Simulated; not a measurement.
# Cd6Lu2, a composed functional: a self-consistent calculation at fixed positions

Program: an electronic-structure code (development build), plane waves with its own PAW datasets. The cell is strained, with displaced atoms. It was generated, and needn't be a real material.

## Input

Lengths are in Å, energies in eV and positions fractional. Keys for the starting density, mixing and convergence are left out.

```yaml
crystal:
  lattice:
    - [3.785981, 5.093067, -0.113103]
    - [3.826319, -5.120452, -0.141857]
    - [0.170366, -0.013044, -4.591614]
  atoms:
    - { symbol: Cd, position: [0.308999, 0.118392, 0.745785] }
    - { symbol: Cd, position: [0.686604, 0.870429, 0.263609] }
    - { symbol: Cd, position: [0.122651, 0.317804, 0.250359] }
    - { symbol: Cd, position: [0.889715, 0.706238, 0.744913] }
    - { symbol: Lu, position: [0.362878, 0.618129, 0.749117] }
    - { symbol: Lu, position: [0.638053, 0.371994, 0.251329] }
    - { symbol: Cd, position: [0.815994, 0.178129, 0.743479] }
    - { symbol: Cd, position: [0.173897, 0.836127, 0.258352] }
kpoints:
  mp_grid: { grid: [3, 3, 4], shift: [0.5, 0.5, 0.0] }
magnetization:
  spin_polarized: false
scf:
  occupations: { method: cold, width: 0.0173 }
  lower_state_search: "off"
hamiltonian:
  pseudopotentials: { kind: paw }
  xc: { exchange: { rpw86: 0.34, b88: 0.66 }, correlation: pbe }
basis:
  ecutwfc: 420
```

## Result

- Free energy: -79257.0586 eV per cell, -9907.1323 eV per atom (its zero depends on the PAW datasets)
- Energy extrapolated to zero smearing: -79257.0585 eV per cell
- Valence electrons: 170
- k-points at the start of the run: 19
- Spin: not polarised

Electrons near each atom are the smooth valence density's integral over a sphere (radii in Å: Cd 1.40, Lu 1.40). The spheres may overlap, only waves up to 11 Å⁻¹ are summed, and the values aren't ionic charges.

| Atom | Electrons |
|---|---|
| Cd 1 | 18.86 |
| Cd 2 | 18.85 |
| Cd 3 | 18.86 |
| Cd 4 | 18.86 |
| Lu 5 | 22.83 |
| Lu 6 | 22.84 |
| Cd 7 | 18.84 |
| Cd 8 | 18.85 |

Long-wave Fourier components of the smooth valence density, as its integral over the cell times exp(-iG·r), in electrons:

| h k l | d, Å | Re | Im |
|---|---|---|---|
| 0 1 0 | 6.117 | -1.70 | 0.06 |
| 1 0 0 | 6.075 | -0.34 | -0.64 |
| 1 -1 0 | 5.107 | 2.99 | -1.25 |
| 0 0 1 | 4.583 | -4.27 | 0.04 |
| 1 1 0 | 3.799 | 13.9 | 2.41 |
| 0 1 1 | 3.778 | -8.70 | -0.27 |
| 1 0 1 | 3.756 | 9.32 | -0.81 |
| 1 0 -1 | 3.569 | -9.48 | -1.20 |
| 0 1 -1 | 3.567 | 5.49 | -2.08 |
| 1 -1 -1 | 3.420 | 6.06 | -0.01 |
| 1 -1 1 | 3.402 | -6.12 | -0.26 |
| 1 -2 0 | 3.115 | -3.27 | -9.55 |
| 2 -1 0 | 3.098 | -1.87 | -3.82 |
| 0 2 0 | 3.058 | -34.3 | 4.55 |

This state isn't known to be the ground state.
